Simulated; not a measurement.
# TbRhIn5, PBE: a self-consistent calculation at fixed positions

Program: an electronic-structure code (development build), plane waves with its own PAW datasets. The cell matches entry 4332287 of the Crystallography Open Database, at 1.014 times its volume per atom.

## Input

Lengths are in Å, energies in eV and positions fractional. Keys for the starting density, mixing and convergence are left out.

```yaml
crystal:
  lattice:
    - [4.62106066, 0.0, 0.0]
    - [0.0, 4.62106066, 0.0]
    - [0.0, 0.0, 7.47104959]
  atoms:
    - { symbol: Tb, position: [0.0, 0.0, 0.0] }
    - { symbol: Rh, position: [0.0, 0.0, 0.5] }
    - { symbol: In, position: [0.5, 0.5, 0.0] }
    - { symbol: In, position: [0.0, 0.5, 0.3019] }
    - { symbol: In, position: [0.5, 0.0, 0.3019] }
    - { symbol: In, position: [0.0, 0.5, 0.6981] }
    - { symbol: In, position: [0.5, 0.0, 0.6981] }
kpoints:
  mp_grid: { grid: [4, 4, 3], shift: [0.0, 0.0, 0.0] }
magnetization:
  spin_polarized: true
scf:
  occupations: { method: gaussian, width: 0.1488 }
hamiltonian:
  pseudopotentials: { kind: paw }
  xc: pbe
basis:
  ecutwfc: 420
```

## Result

- Free energy: -44338.7750 eV per cell, -6334.1107 eV per atom (its zero depends on the PAW datasets)
- Energy extrapolated to zero smearing: -44338.7409 eV per cell
- Valence electrons: 101
- k-points at the start of the run: 12
- Spin: collinear
- Total spin moment of the cell: about 5.7 μB

Electrons near each atom are the smooth valence density's integral over a sphere (radii in Å: Tb 1.40, Rh 1.40, In 1.40). The spheres may overlap, only waves up to 11 Å⁻¹ are summed, and the values aren't ionic charges. The spin moments are the program's own, from other spheres that don't overlap.

| Atom | Electrons | Spin moment, μB |
|---|---|---|
| Tb 1 | 16.81 | 5.81 |
| Rh 2 | 16.35 | -0.02 |
| In 3 | 11.51 | -0.03 |
| In 4 | 11.54 | -0.01 |
| In 5 | 11.54 | -0.01 |
| In 6 | 11.54 | -0.01 |
| In 7 | 11.54 | -0.01 |

Long-wave Fourier components of the smooth valence density, as the integral over the cell of the density times exp(-iG·r), in electrons:

| h k l | d, Å | Re | Im |
|---|---|---|---|
| 0 0 1 | 7.471 | -1.80 | 0.00 |
| 0 1 0 | 4.621 | 18.8 | 0.00 |
| 1 0 0 | 4.621 | 18.8 | 0.00 |
| 0 1 1 | 3.930 | -8.44 | 0.00 |
| 0 1 -1 | 3.930 | -8.44 | 0.00 |
| 1 0 1 | 3.930 | -8.44 | 0.00 |
| 1 0 -1 | 3.930 | -8.44 | 0.00 |
| 0 0 2 | 3.736 | 6.53 | 0.00 |
| 1 1 0 | 3.268 | -0.63 | 0.00 |
| 1 -1 0 | 3.268 | -0.63 | 0.00 |
| 1 1 1 | 2.994 | 17.9 | 0.00 |
| 1 1 -1 | 2.994 | 17.9 | 0.00 |
| 1 -1 1 | 2.994 | 17.9 | 0.00 |
| 1 -1 -1 | 2.994 | 17.9 | 0.00 |

This state isn't known to be the ground state. An open f shell has many self-consistent states, and a run often ends in a higher one.
